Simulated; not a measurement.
# Pt2Ag2As2Se4, PBE: a self-consistent calculation at fixed positions

Program: an electronic-structure code (development build), plane waves with its own PAW datasets. The cell is a known structure type with other elements put in, at an estimated volume. It was generated, and needn't be a real material.

## Input

Lengths are in Å, energies in eV and positions fractional. Keys for the starting density, mixing and convergence are left out.

```yaml
crystal:
  lattice:
    - [3.93715, 0.0, 0.0]
    - [1.968575, -8.320846, 0.0]
    - [0.0, 0.0, -6.134239]
  atoms:
    - { symbol: Pt, position: [0.233, 0.64, 0.75] }
    - { symbol: Pt, position: [0.873, 0.36, 0.25] }
    - { symbol: Ag, position: [0.506, 0.092, 0.751] }
    - { symbol: Ag, position: [0.598, 0.908, 0.251] }
    - { symbol: As, position: [0.282, 0.54, 0.133] }
    - { symbol: As, position: [0.822, 0.46, 0.633] }
    - { symbol: Se, position: [0.466, 0.168, 0.35] }
    - { symbol: Se, position: [0.634, 0.832, 0.85] }
    - { symbol: Se, position: [0.166, 0.768, 0.35] }
    - { symbol: Se, position: [0.934, 0.232, 0.85] }
kpoints:
  mp_grid: { grid: [5, 2, 3], shift: [0.5, 0.5, 0.5] }
magnetization:
  spin_polarized: false
scf:
  occupations: { method: fermi_dirac, width: 0.1317 }
  lower_state_search: "off"
hamiltonian:
  pseudopotentials: { kind: paw }
  xc: pbe
basis:
  ecutwfc: 420
```

## Result

- Free energy: -71816.1466 eV per cell, -7181.6147 eV per atom (its zero depends on the PAW datasets)
- Energy extrapolated to zero smearing: -71816.0575 eV per cell
- Valence electrons: 168
- k-points at the start of the run: 15
- Spin: not polarised

Electrons near each atom are the smooth valence density's integral over a sphere (radii in Å: Pt 1.40, Ag 1.40, As 1.40, Se 1.40). The spheres may overlap, only waves up to 11 Å⁻¹ are summed, and the values aren't ionic charges.

| Atom | Electrons |
|---|---|
| Pt 1 | 17.03 |
| Pt 2 | 17.03 |
| Ag 3 | 18.57 |
| Ag 4 | 18.57 |
| As 5 | 14.18 |
| As 6 | 14.18 |
| Se 7 | 15.29 |
| Se 8 | 15.29 |
| Se 9 | 15.34 |
| Se 10 | 15.34 |

Long-wave Fourier components of the smooth valence density, as its integral over the cell times exp(-iG·r), in electrons:

| h k l | d, Å | Re | Im |
|---|---|---|---|
| 0 1 0 | 8.321 | -0.36 | 0.00 |
| 0 1 1 | 4.938 | 2.23 | 2.15 |
| 0 1 -1 | 4.938 | -2.23 | 2.15 |
| 0 2 0 | 4.160 | -10.3 | 0.00 |
| 1 0 0 | 3.831 | -16.2 | 5.38 |
| 1 1 0 | 3.831 | -16.2 | 5.38 |
| 0 2 1 | 3.443 | 29.2 | 1.57 |
| 0 2 -1 | 3.443 | -29.2 | 1.57 |
| 1 0 1 | 3.250 | -7.72 | 3.94 |
| 1 0 -1 | 3.250 | 8.41 | -0.68 |
| 1 1 1 | 3.250 | 7.72 | -3.93 |
| 1 1 -1 | 3.250 | -8.41 | 0.68 |
| 1 2 0 | 3.211 | -56.6 | 19.2 |
| 1 -1 0 | 3.211 | -56.6 | 19.2 |

This state isn't known to be the ground state.
